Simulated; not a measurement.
# Cu2O4Ga2, PBE +U with spin-orbit coupling: a self-consistent calculation at fixed positions

Program: an electronic-structure code (development build), plane waves with its own PAW datasets. The cell matches entry 1531589 of the Crystallography Open Database, at 0.997 times its volume per atom.

## Input

Lengths are in Å, energies in eV and positions fractional. Keys for the starting density, mixing and convergence are left out.

```yaml
crystal:
  lattice:
    - [3.00825371, 0.0, 0.0]
    - [-1.50412685, 2.60522164, 0.0]
    - [0.0, 0.0, 11.4304649]
  atoms:
    - { symbol: Cu, position: [0.3333, 0.6667, 0.25], spin: 1, spin_axis: [0.0, 0.0, 1.0] }
    - { symbol: Cu, position: [0.6666, 0.3333, 0.75], spin: 1, spin_axis: [0.0, 0.0, 1.0] }
    - { symbol: O, position: [0.3333, 0.6667, 0.0882] }
    - { symbol: O, position: [0.6666, 0.3333, 0.5882] }
    - { symbol: O, position: [0.3333, 0.6667, 0.4118] }
    - { symbol: O, position: [0.6667, 0.3334, 0.9118] }
    - { symbol: Ga, position: [0.0, 0.0, 0.0] }
    - { symbol: Ga, position: [0.0, 0.0, 0.5] }
kpoints:
  mp_grid: { grid: [7, 7, 2], shift: [0.0, 0.0, 0.5] }
magnetization:
  noncollinear: true
  spin_orbit: true
scf:
  occupations: { method: fermi_dirac }
hamiltonian:
  pseudopotentials: { kind: paw_fr }
  xc: pbe
  hubbard:
    projectors: all-electron-ortho-atomic
    sites: [{ species: Cu, l: d, u_eff: 1.95 }]
basis:
  ecutwfc: 420
```

## Result

- Free energy: -23087.0190 eV per cell, -2885.8774 eV per atom (its zero depends on the PAW datasets)
- Energy extrapolated to zero smearing: -23087.0188 eV per cell
- Valence electrons: 88
- k-points at the start of the run: 98
- Spin: spinor wavefunctions, with every site's spin moment under 0.01 μB

Electrons near each atom are the smooth valence density's integral over a sphere (radii in Å: Cu 1.40, O 0.95, Ga 1.40). The spheres may overlap, only waves up to 11 Å⁻¹ are summed, and the values aren't ionic charges.

| Atom | Electrons |
|---|---|
| Cu 1 | 18.89 |
| Cu 2 | 18.89 |
| O 3 | 5.75 |
| O 4 | 5.75 |
| O 5 | 5.75 |
| O 6 | 5.75 |
| Ga 7 | 12.73 |
| Ga 8 | 12.73 |

Eigenvalues of the Hubbard occupation matrices (spin and orbital together):

- Cu 1 3d: 0.87 0.87 0.99 0.99 1.00 1.00 1.00 1.00 1.00 1.00
- Cu 2 3d: 0.87 0.87 0.99 0.99 1.00 1.00 1.00 1.00 1.00 1.00

Long-wave Fourier components of the smooth valence density, as the integral over the cell of the density times exp(-iG·r), in electrons:

| h k l | d, Å | Re | Im |
|---|---|---|---|
| 0 0 2 | 5.715 | -2.20 | 0.00 |
| 0 0 4 | 2.858 | 35.7 | 0.00 |
| 1 0 0 | 2.605 | -4.99 | -0.01 |
| 1 -1 0 | 2.605 | -4.99 | -0.01 |
| 0 1 0 | 2.605 | -4.98 | 0.00 |
| 1 0 1 | 2.540 | -30.3 | -0.01 |
| 1 0 -1 | 2.540 | 30.3 | 0.01 |
| 1 -1 1 | 2.540 | 30.3 | 0.01 |
| 1 -1 -1 | 2.540 | -30.3 | -0.01 |
| 0 1 1 | 2.540 | 30.3 | 0.00 |
| 0 1 -1 | 2.540 | -30.3 | 0.00 |
| 1 0 2 | 2.371 | 25.3 | 0.01 |
| 1 0 -2 | 2.371 | 25.3 | 0.00 |
| 1 -1 2 | 2.371 | 25.3 | 0.00 |

This state isn't known to be the ground state.
